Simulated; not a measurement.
# Sr3As3Na3, PBE: a self-consistent calculation at fixed positions

Program: an electronic-structure code (development build), plane waves with its own PAW datasets. The cell is strained, with displaced atoms. It was generated, and needn't be a real material.

## Input

Lengths are in Å, energies in eV and positions fractional. Keys for the starting density, mixing and convergence are left out.

```yaml
crystal:
  lattice:
    - [4.050316, 6.820305, 0.002981]
    - [-3.770417, 6.658706, 0.038277]
    - [-0.020671, 0.01395, 4.515104]
  atoms:
    - { symbol: Sr, position: [0.588245, 0.404888, 0.428705] }
    - { symbol: Sr, position: [0.414078, 0.009722, 0.514962] }
    - { symbol: Sr, position: [0.017661, 0.561356, 0.459572] }
    - { symbol: As, position: [0.01957, 0.958846, 0.560905] }
    - { symbol: As, position: [0.332084, 0.316869, 0.000167] }
    - { symbol: As, position: [0.689803, 0.662478, 0.028939] }
    - { symbol: Na, position: [0.262243, 0.741028, 0.003704] }
    - { symbol: Na, position: [0.770195, 0.996579, 0.945128] }
    - { symbol: Na, position: [0.995935, 0.242186, 0.011856] }
kpoints:
  mp_grid: { grid: [3, 3, 4], shift: [0.0, 0.0, 0.5] }
magnetization:
  spin_polarized: false
scf:
  occupations: { method: fermi_dirac }
  lower_state_search: "off"
hamiltonian:
  pseudopotentials: { kind: paw }
  xc: pbe
basis:
  ecutwfc: 420
```

## Result

- Free energy: -29667.2892 eV per cell, -3296.3655 eV per atom (its zero depends on the PAW datasets)
- Energy extrapolated to zero smearing: -29667.2891 eV per cell
- Valence electrons: 102
- k-points at the start of the run: 18
- Spin: not polarised

Electrons near each atom are the smooth valence density's integral over a sphere (radii in Å: Sr 1.40, As 1.40, Na 1.40). The spheres may overlap, only waves up to 11 Å⁻¹ are summed, and the values aren't ionic charges.

| Atom | Electrons |
|---|---|
| Sr 1 | 8.04 |
| Sr 2 | 8.05 |
| Sr 3 | 8.07 |
| As 4 | 14.07 |
| As 5 | 14.12 |
| As 6 | 14.07 |
| Na 7 | 8.40 |
| Na 8 | 8.44 |
| Na 9 | 8.38 |

Long-wave Fourier components of the smooth valence density, as the integral over the cell of the density times exp(-iG·r), in electrons:

| h k l | d, Å | Re | Im |
|---|---|---|---|
| 1 0 0 | 6.885 | 4.64 | -1.52 |
| 1 1 0 | 6.735 | 0.62 | 2.22 |
| 0 1 0 | 6.641 | 2.52 | 0.92 |
| 0 0 1 | 4.515 | 16.6 | 0.27 |
| 2 1 0 | 3.965 | 21.2 | -2.83 |
| 1 -1 0 | 3.908 | 20.2 | -2.62 |
| 1 2 0 | 3.825 | 20.8 | 9.02 |
| 1 0 -1 | 3.784 | -10.7 | -2.73 |
| 1 0 1 | 3.767 | -7.97 | 7.49 |
| 1 1 1 | 3.761 | -15.2 | 1.86 |
| 0 1 1 | 3.753 | -11.2 | 9.40 |
| 1 1 -1 | 3.739 | -6.83 | -5.96 |
| 0 1 -1 | 3.715 | -9.95 | -13.9 |
| 2 0 0 | 3.442 | 0.47 | 1.19 |

This state isn't known to be the ground state.
